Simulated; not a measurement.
# Zn2P2Ce, PBEsol: a self-consistent calculation at fixed positions

Program: an electronic-structure code (development build), plane waves with its own PAW datasets. The cell is a known structure type with other elements put in, at an estimated volume. It was generated, and needn't be a real material.

## Input

Lengths are in Å, energies in eV and positions fractional. Keys for the starting density, mixing and convergence are left out.

```yaml
crystal:
  lattice:
    - [2.10801365, 3.65118372, 0.0]
    - [-2.10801365, 3.65118372, 0.0]
    - [0.0, 0.0, 7.04656417]
  atoms:
    - { symbol: Zn, position: [0.3333, 0.3334, 0.634] }
    - { symbol: Zn, position: [0.6667, 0.6666, 0.366] }
    - { symbol: P, position: [0.3333, 0.3334, 0.2589] }
    - { symbol: P, position: [0.6667, 0.6666, 0.7411] }
    - { symbol: Ce, position: [0.0, 0.0, 0.0] }
kpoints:
  mp_grid: { grid: [5, 5, 3], shift: [0.0, 0.0, 0.5] }
magnetization:
  spin_polarized: false
scf:
  occupations: { method: fermi_dirac, width: 0.0133 }
  lower_state_search: "off"
hamiltonian:
  pseudopotentials: { kind: paw }
  xc: pbesol
basis:
  ecutwfc: 420
```

## Result

- Free energy: -14529.3914 eV per cell, -2905.8783 eV per atom (its zero depends on the PAW datasets)
- Energy extrapolated to zero smearing: -14529.3881 eV per cell
- Valence electrons: 46
- k-points at the start of the run: 24
- Spin: not polarised

Electrons near each atom are the smooth valence density's integral over a sphere (radii in Å: Zn 1.40, P 1.39, Ce 1.40). The spheres may overlap, only waves up to 11 Å⁻¹ are summed, and the values aren't ionic charges.

| Atom | Electrons |
|---|---|
| Zn 1 | 11.21 |
| Zn 2 | 11.21 |
| P 3 | 4.51 |
| P 4 | 4.51 |
| Ce 5 | 9.25 |

Long-wave Fourier components of the smooth valence density, as its integral over the cell times exp(-iG·r), in electrons:

| h k l | d, Å | Re | Im |
|---|---|---|---|
| 0 0 1 | 7.047 | -5.40 | 0.00 |
| 0 1 0 | 3.651 | -5.75 | 0.00 |
| 1 0 0 | 3.651 | -5.74 | 0.00 |
| 1 1 0 | 3.651 | -5.74 | 0.00 |
| 0 0 2 | 3.523 | -1.08 | 0.00 |
| 0 1 1 | 3.242 | 18.8 | 0.00 |
| 0 1 -1 | 3.242 | 3.36 | 0.00 |
| 1 0 1 | 3.242 | 18.8 | 0.00 |
| 1 0 -1 | 3.242 | 3.35 | 0.00 |
| 1 1 1 | 3.242 | 3.35 | 0.00 |
| 1 1 -1 | 3.242 | 18.8 | 0.00 |
| 0 1 2 | 2.535 | -7.60 | 0.00 |
| 0 1 -2 | 2.535 | 18.1 | 0.00 |
| 1 0 2 | 2.535 | -7.61 | 0.00 |

This state isn't known to be the ground state.
